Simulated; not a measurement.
# CoRh2O2H4, BLYP: a self-consistent calculation at fixed positions

Program: an electronic-structure code (development build), plane waves with its own PAW datasets. The cell is a known structure type with other elements put in, then strained and with its atoms displaced. It was generated, and needn't be a real material.

## Input

Lengths are in Å, energies in eV and positions fractional. Keys for the starting density, mixing and convergence are left out.

```yaml
crystal:
  lattice:
    - [3.322256, 3.908468, -0.13704]
    - [3.29656, -3.886676, 0.041789]
    - [0.479576, 0.075766, -3.290272]
  atoms:
    - { symbol: Co, position: [0.009354, 0.008876, 0.994625] }
    - { symbol: Rh, position: [0.239698, 0.244402, 0.439977] }
    - { symbol: Rh, position: [0.755719, 0.754593, 0.567855] }
    - { symbol: O, position: [0.248681, 0.760638, 0.998709] }
    - { symbol: O, position: [0.767174, 0.248032, 0.015369] }
    - { symbol: H, position: [0.391109, 0.782452, 0.869189] }
    - { symbol: H, position: [0.212826, 0.60415, 0.136461] }
    - { symbol: H, position: [0.606907, 0.223694, 0.141503] }
    - { symbol: H, position: [0.792822, 0.395583, 0.878806] }
kpoints:
  mp_grid: { grid: [4, 4, 6], shift: [0.5, 0.5, 0.0] }
magnetization:
  spin_polarized: false
scf:
  occupations: { method: fermi_dirac, width: 0.0681 }
  lower_state_search: "off"
hamiltonian:
  pseudopotentials: { kind: paw }
  xc: blyp
basis:
  ecutwfc: 420
```

## Result

- Free energy: -19160.8840 eV per cell, -2128.9871 eV per atom (its zero depends on the PAW datasets)
- Energy extrapolated to zero smearing: -19160.7925 eV per cell
- Valence electrons: 67
- k-points at the start of the run: 48
- Spin: not polarised

Electrons near each atom are the smooth valence density's integral over a sphere (radii in Å: Co 1.39, Rh 1.40, O 0.95, H 0.66). The spheres may overlap, only waves up to 11 Å⁻¹ are summed, and the values aren't ionic charges.

| Atom | Electrons |
|---|---|
| Co 1 | 17.67 |
| Rh 2 | 16.30 |
| Rh 3 | 16.19 |
| O 4 | 6.31 |
| O 5 | 6.28 |
| H 6 | 1.71 |
| H 7 | 1.36 |
| H 8 | 1.42 |
| H 9 | 1.50 |

Long-wave Fourier components of the smooth valence density, as its integral over the cell times exp(-iG·r), in electrons:

| h k l | d, Å | Re | Im |
|---|---|---|---|
| 0 1 0 | 5.008 | 15.4 | -0.84 |
| 1 0 0 | 5.006 | 16.3 | -0.90 |
| 1 -1 0 | 3.894 | 27.5 | 0.46 |
| 0 0 1 | 3.280 | 2.67 | 0.48 |
| 1 1 0 | 3.268 | 0.41 | -2.64 |
| 1 0 1 | 2.955 | 3.46 | -0.27 |
| 0 1 1 | 2.868 | 2.62 | -0.02 |
| 0 1 -1 | 2.635 | 19.2 | -0.85 |
| 1 0 -1 | 2.572 | 17.8 | -0.83 |
| 1 -1 1 | 2.567 | -14.4 | 1.13 |
| 1 1 1 | 2.524 | 37.0 | -2.08 |
| 0 2 0 | 2.504 | -15.3 | -0.92 |
| 2 0 0 | 2.503 | -15.2 | -1.04 |
| 1 -1 -1 | 2.455 | -13.9 | -1.20 |

This state isn't known to be the ground state.
